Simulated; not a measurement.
# Co4U2, r2SCAN: a self-consistent calculation at fixed positions

Program: an electronic-structure code (development build), plane waves with its own PAW datasets. The cell matches entry 1525004 of the Crystallography Open Database, at 1.016 times its volume per atom.

## Input

Lengths are in Å, energies in eV and positions fractional. Keys for the starting density, mixing and convergence are left out.

```yaml
crystal:
  lattice:
    - [0.0, 3.50725191, 3.50725191]
    - [3.50725191, 0.0, 3.50725191]
    - [3.50725191, 3.50725191, 0.0]
  atoms:
    - { symbol: Co, position: [0.625, 0.625, 0.625] }
    - { symbol: Co, position: [0.125, 0.625, 0.625] }
    - { symbol: Co, position: [0.625, 0.625, 0.125] }
    - { symbol: Co, position: [0.625, 0.125, 0.625] }
    - { symbol: U, position: [0.0, 0.0, 0.0] }
    - { symbol: U, position: [0.25, 0.25, 0.25] }
kpoints:
  mp_grid: { grid: [5, 5, 5], shift: [0.0, 0.0, 0.0] }
magnetization:
  spin_polarized: true
scf:
  occupations: { method: fermi_dirac }
hamiltonian:
  pseudopotentials: { kind: paw }
  xc: r2scan
basis:
  ecutwfc: 500
```

## Result

- Free energy: -48724.9025 eV per cell, -8120.8171 eV per atom (its zero depends on the PAW datasets)
- Energy extrapolated to zero smearing: -48724.7791 eV per cell
- Valence electrons: 96
- k-points at the start of the run: 10
- Spin: collinear
- Total spin moment of the cell: about 1.1 μB

Electrons near each atom are the smooth valence density's integral over a sphere (radii in Å: Co 1.39, U 1.40). The spheres may overlap, only waves up to 11 Å⁻¹ are summed, and the values aren't ionic charges. The spin moments are the program's own, from other spheres that don't overlap.

| Atom | Electrons | Spin moment, μB |
|---|---|---|
| Co 1 | 17.12 | -0.96 |
| Co 2 | 17.12 | -0.96 |
| Co 3 | 17.12 | -0.96 |
| Co 4 | 17.12 | -0.96 |
| U 5 | 11.06 | 1.91 |
| U 6 | 11.06 | 1.91 |

Long-wave Fourier components of the smooth valence density, as the integral over the cell of the density times exp(-iG·r), in electrons:

| h k l | d, Å | Re | Im |
|---|---|---|---|
| 0 0 1 | 4.050 | -12.1 | 12.1 |
| 0 1 0 | 4.050 | -12.1 | 12.1 |
| 1 0 0 | 4.050 | -12.1 | 12.1 |
| 1 1 1 | 4.050 | -12.1 | -12.1 |
| 0 1 -1 | 2.480 | 7.31 | 0.00 |
| 1 0 -1 | 2.480 | 7.31 | 0.00 |
| 1 1 2 | 2.480 | 7.31 | 0.00 |
| 1 -1 0 | 2.480 | 7.31 | 0.00 |
| 1 2 1 | 2.480 | 7.31 | 0.00 |
| 2 1 1 | 2.480 | 7.31 | 0.00 |
| 0 1 2 | 2.115 | 16.5 | 16.5 |
| 0 2 1 | 2.115 | 16.5 | 16.5 |
| 1 0 2 | 2.115 | 16.5 | 16.5 |
| 1 1 -1 | 2.115 | 16.5 | -16.5 |

This state isn't known to be the ground state. An open f shell has many self-consistent states, and a run often ends in a higher one.
